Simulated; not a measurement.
# Ga4Ca, a composed functional: a self-consistent calculation at fixed positions

Program: an electronic-structure code (development build), plane waves with its own PAW datasets. The cell is a known structure type with other elements put in, at an estimated volume, with no exact symmetry. It was generated, and needn't be a real material.

## Input

Lengths are in Å, energies in eV and positions fractional. Keys for the starting density, mixing and convergence are left out.

```yaml
crystal:
  lattice:
    - [-0.10183535, 4.34036771, 0.06548528]
    - [4.28707472, -0.10183535, 0.0409308]
    - [2.03839087, 2.03250507, -5.63355318]
  atoms:
    - { symbol: Ga, position: [0.412284, 0.442209, 0.197714] }
    - { symbol: Ga, position: [0.726322, 0.640294, 0.738238] }
    - { symbol: Ca, position: [0.921355, 0.02239, 0.018334] }
    - { symbol: Ga, position: [0.753488, 0.259283, 0.490259] }
    - { symbol: Ga, position: [0.298882, 0.651177, 0.466819] }
kpoints:
  mp_grid: { grid: [5, 5, 3], shift: [0.5, 0.0, 0.0] }
magnetization:
  spin_polarized: false
scf:
  occupations: { method: fermi_dirac, width: 0.0747 }
  lower_state_search: "off"
hamiltonian:
  pseudopotentials: { kind: paw }
  xc:
    exchange: { pbe: { weight: 1.0, kappa: 0.856, mu: 0.2513 } }
    correlation: pbe
basis:
  ecutwfc: 420
```

## Result

- Free energy: -17018.2906 eV per cell, -3403.6581 eV per atom (its zero depends on the PAW datasets)
- Energy extrapolated to zero smearing: -17018.2744 eV per cell
- Valence electrons: 62
- k-points at the start of the run: 38
- Spin: not polarised

Electrons near each atom are the smooth valence density's integral over a sphere (radii in Å: Ga 1.40, Ca 1.40). The spheres may overlap, only waves up to 11 Å⁻¹ are summed, and the values aren't ionic charges.

| Atom | Electrons |
|---|---|
| Ga 1 | 12.36 |
| Ga 2 | 12.15 |
| Ca 3 | 8.42 |
| Ga 4 | 12.07 |
| Ga 5 | 12.34 |

Long-wave Fourier components of the smooth valence density, as its integral over the cell times exp(-iG·r), in electrons:

| h k l | d, Å | Re | Im |
|---|---|---|---|
| 0 0 1 | 5.684 | -11.9 | -3.45 |
| 1 0 0 | 4.093 | -7.36 | 8.71 |
| 0 1 0 | 4.035 | -16.3 | 1.46 |
| 1 0 1 | 4.009 | -10.4 | 6.89 |
| 0 1 1 | 3.982 | 0.03 | 2.44 |
| 1 -1 0 | 3.122 | 6.83 | 7.52 |
| 1 1 1 | 2.977 | 4.08 | -11.5 |
| 1 0 -1 | 2.898 | 19.0 | -6.05 |
| 0 1 -1 | 2.867 | 17.5 | -3.19 |
| 0 0 2 | 2.842 | 6.21 | -3.29 |
| 1 0 2 | 2.810 | 10.9 | 1.22 |
| 0 1 2 | 2.810 | 9.04 | -4.67 |
| 1 -1 -1 | 2.745 | 12.2 | -3.01 |
| 1 -1 1 | 2.728 | 27.6 | -2.09 |

This state isn't known to be the ground state.
